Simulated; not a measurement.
# Mg, a composed functional: a self-consistent calculation at fixed positions

Program: an electronic-structure code (development build), plane waves with its own PAW datasets. The system is an isolated atom, molecule or cluster in a periodic box.

## Input

Lengths are in Å, energies in eV and positions fractional. Keys for the starting density, mixing and convergence are left out.

```yaml
crystal:
  lattice:
    - [7.285161, 0.0, 0.0]
    - [0.0, 7.285161, 0.0]
    - [0.0, 0.0, 7.285161]
  atoms:
    - { symbol: Mg, position: [0.5, 0.5, 0.5], spin: 1.0 }
kpoints:
  mp_grid: { grid: [1, 1, 1], shift: [0.0, 0.0, 0.0] }
magnetization:
  spin_polarized: true
scf:
  occupations: { method: fermi_dirac, width: 0.0222 }
hamiltonian:
  pseudopotentials: { kind: paw }
  xc: { exchange: r2scan, correlation: pbesol }
basis:
  ecutwfc: 500
total_charge: 1
```

## Result

- Free energy: -1922.3651 eV per cell, -1922.3651 eV per atom (its zero depends on the PAW datasets)
- Energy extrapolated to zero smearing: -1922.3651 eV per cell
- Valence electrons: 9
- k-points at the start of the run: 1
- Spin: collinear
- Total spin moment of the cell: about 1.0 μB

Electrons near each atom are the smooth valence density's integral over a sphere (radii in Å: Mg 1.40). The spheres may overlap, only waves up to 11 Å⁻¹ are summed, and the values aren't ionic charges. The spin moments are the program's own, from other spheres that don't overlap.

| Atom | Electrons | Spin moment, μB |
|---|---|---|
| Mg 1 | 8.40 | 0.99 |

Long-wave Fourier components of the smooth valence density, as its integral over the cell times exp(-iG·r), in electrons:

| h k l | d, Å | Re | Im |
|---|---|---|---|
| 0 0 1 | 7.285 | -8.53 | 0.00 |
| 0 1 0 | 7.285 | -8.53 | 0.00 |
| 1 0 0 | 7.285 | -8.53 | 0.00 |
| 0 1 1 | 5.151 | 8.14 | 0.00 |
| 0 1 -1 | 5.151 | 8.14 | 0.00 |
| 1 0 1 | 5.151 | 8.14 | 0.00 |
| 1 0 -1 | 5.151 | 8.14 | 0.00 |
| 1 1 0 | 5.151 | 8.14 | 0.00 |
| 1 -1 0 | 5.151 | 8.14 | 0.00 |
| 1 1 1 | 4.206 | -7.82 | 0.00 |
| 1 1 -1 | 4.206 | -7.82 | 0.00 |
| 1 -1 1 | 4.206 | -7.82 | 0.00 |
| 1 -1 -1 | 4.206 | -7.82 | 0.00 |
| 0 0 2 | 3.643 | 7.53 | 0.00 |

This state isn't known to be the ground state.
